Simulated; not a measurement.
# Ni2MnSb, PBE: a self-consistent calculation at fixed positions

Program: an electronic-structure code (development build), plane waves with its own PAW datasets. The cell is strained, with displaced atoms. It was generated, and needn't be a real material.

## Input

Lengths are in Å, energies in eV and positions fractional. Keys for the starting density, mixing and convergence are left out.

```yaml
crystal:
  lattice:
    - [0.099326, 2.991775, 3.029241]
    - [3.050906, 0.080349, 3.048218]
    - [3.061054, 3.0209, 0.070201]
  atoms:
    - { symbol: Ni, position: [0.364762, 0.1162, 0.28941], spin: 2, spin_axis: [1.0, 0.0, 0.0] }
    - { symbol: Ni, position: [0.719195, 0.751491, 0.777565], spin: 2, spin_axis: [1.0, 0.0, 0.0] }
    - { symbol: Mn, position: [0.994864, 0.018601, 0.062932], spin: 4.5, spin_axis: [1.0, 0.0, 0.0] }
    - { symbol: Sb, position: [0.501014, 0.476896, 0.446436] }
kpoints:
  mp_grid: { grid: [5, 5, 5], shift: [0.0, 0.0, 0.5] }
magnetization:
  noncollinear: true
  spin_orbit: false
  spin_spiral: { q: [0.0, 0.0, 0.0] }
scf:
  occupations: { method: fermi_dirac, width: 0.0631 }
hamiltonian:
  pseudopotentials: { kind: paw }
  xc: pbe
basis:
  ecutwfc: 420
```

## Result

- Free energy: -22061.4545 eV per cell, -5515.3636 eV per atom (its zero depends on the PAW datasets)
- Energy extrapolated to zero smearing: -22061.4398 eV per cell
- Valence electrons: 66
- k-points at the start of the run: 63
- Spin: spinor wavefunctions

Electrons near each atom are the smooth valence density's integral over a sphere (radii in Å: Ni 1.38, Mn 1.40, Sb 1.40). The spheres may overlap, only waves up to 11 Å⁻¹ are summed, and the values aren't ionic charges. The spin moments are the program's own, under a smooth weight round each atom that overlaps its neighbours', so an atom can show some of a neighbour's spin and they needn't add up to the total. Each is in the spiral's frame at its atom.

| Atom | Electrons | Spin moment (x, y, z), μB |
|---|---|---|
| Ni 1 | 18.27 | 0.27, 0.00, 0.00 |
| Ni 2 | 18.16 | 0.28, 0.00, 0.00 |
| Mn 3 | 14.79 | 3.06, 0.00, 0.00 |
| Sb 4 | 13.66 | 0.01, 0.00, 0.00 |

Long-wave Fourier components of the smooth valence density, as the integral over the cell of the density times exp(-iG·r), in electrons:

| h k l | d, Å | Re | Im |
|---|---|---|---|
| 1 1 1 | 3.551 | 3.22 | -10.0 |
| 0 0 1 | 3.442 | 0.02 | -7.38 |
| 0 1 0 | 3.425 | 12.4 | 2.11 |
| 1 0 0 | 3.398 | -10.9 | 3.77 |
| 0 1 1 | 3.004 | -7.84 | -6.22 |
| 1 1 0 | 3.002 | -7.83 | -3.82 |
| 1 0 1 | 2.964 | -3.27 | 10.1 |
| 1 2 1 | 2.155 | 31.4 | 6.43 |
| 1 1 2 | 2.149 | 30.7 | -7.48 |
| 2 1 1 | 2.127 | 30.8 | -6.65 |
| 1 0 -1 | 2.093 | 32.7 | 0.12 |
| 0 1 -1 | 2.092 | 29.3 | 12.4 |
| 1 -1 0 | 2.073 | 24.3 | -8.35 |
| 1 2 2 | 1.845 | 6.83 | -9.23 |

This state isn't known to be the ground state.
